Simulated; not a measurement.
# Ca2Tl4, a composed functional: a self-consistent calculation at fixed positions

Program: an electronic-structure code (development build), plane waves with its own PAW datasets. The cell is a known structure type with other elements put in, at an estimated volume. It was generated, and needn't be a real material.

## Input

Lengths are in Å, energies in eV and positions fractional. Keys for the starting density, mixing and convergence are left out.

```yaml
crystal:
  lattice:
    - [4.677769, 0.0, 0.0]
    - [2.338884, -8.499557, 0.0]
    - [0.0, 0.0, -4.593814]
  atoms:
    - { symbol: Ca, position: [0.0974, 0.8052, 0.75] }
    - { symbol: Ca, position: [0.9026, 0.1948, 0.25] }
    - { symbol: Tl, position: [0.4342, 0.1316, 0.75] }
    - { symbol: Tl, position: [0.5658, 0.8684, 0.25] }
    - { symbol: Tl, position: [0.7449, 0.5102, 0.75] }
    - { symbol: Tl, position: [0.2551, 0.4898, 0.25] }
kpoints:
  mp_grid: { grid: [4, 2, 4], shift: [0.0, 0.0, 0.5] }
magnetization:
  spin_polarized: false
scf:
  occupations: { method: fermi_dirac }
  lower_state_search: "off"
hamiltonian:
  pseudopotentials: { kind: paw }
  xc: { exchange: r2scan, correlation: pbesol }
basis:
  ecutwfc: 500
```

## Result

- Free energy: -49543.4265 eV per cell, -8257.2378 eV per atom (its zero depends on the PAW datasets)
- Energy extrapolated to zero smearing: -49543.3507 eV per cell
- Valence electrons: 72
- k-points at the start of the run: 12
- Spin: not polarised

Electrons near each atom are the smooth valence density's integral over a sphere (radii in Å: Ca 1.40, Tl 1.40). The spheres may overlap, only waves up to 11 Å⁻¹ are summed, and the values aren't ionic charges.

| Atom | Electrons |
|---|---|
| Ca 1 | 8.34 |
| Ca 2 | 8.34 |
| Tl 3 | 11.32 |
| Tl 4 | 11.32 |
| Tl 5 | 11.27 |
| Tl 6 | 11.27 |

Long-wave Fourier components of the smooth valence density, as its integral over the cell times exp(-iG·r), in electrons:

| h k l | d, Å | Re | Im |
|---|---|---|---|
| 0 1 0 | 8.500 | -1.46 | 0.00 |
| 1 0 0 | 4.510 | -6.40 | 0.00 |
| 1 1 0 | 4.510 | -6.39 | 0.00 |
| 0 2 0 | 4.250 | 5.96 | 0.00 |
| 0 1 1 | 4.041 | -0.70 | 0.00 |
| 0 1 -1 | 4.041 | 0.70 | 0.00 |
| 1 2 0 | 3.607 | -7.02 | 0.00 |
| 1 -1 0 | 3.607 | -7.04 | 0.00 |
| 1 0 1 | 3.218 | -2.20 | 0.00 |
| 1 0 -1 | 3.218 | 2.20 | 0.00 |
| 1 1 1 | 3.218 | 2.22 | 0.00 |
| 1 1 -1 | 3.218 | -2.22 | 0.00 |
| 0 2 1 | 3.120 | 8.88 | 0.00 |
| 0 2 -1 | 3.120 | -8.88 | 0.00 |

This state isn't known to be the ground state.
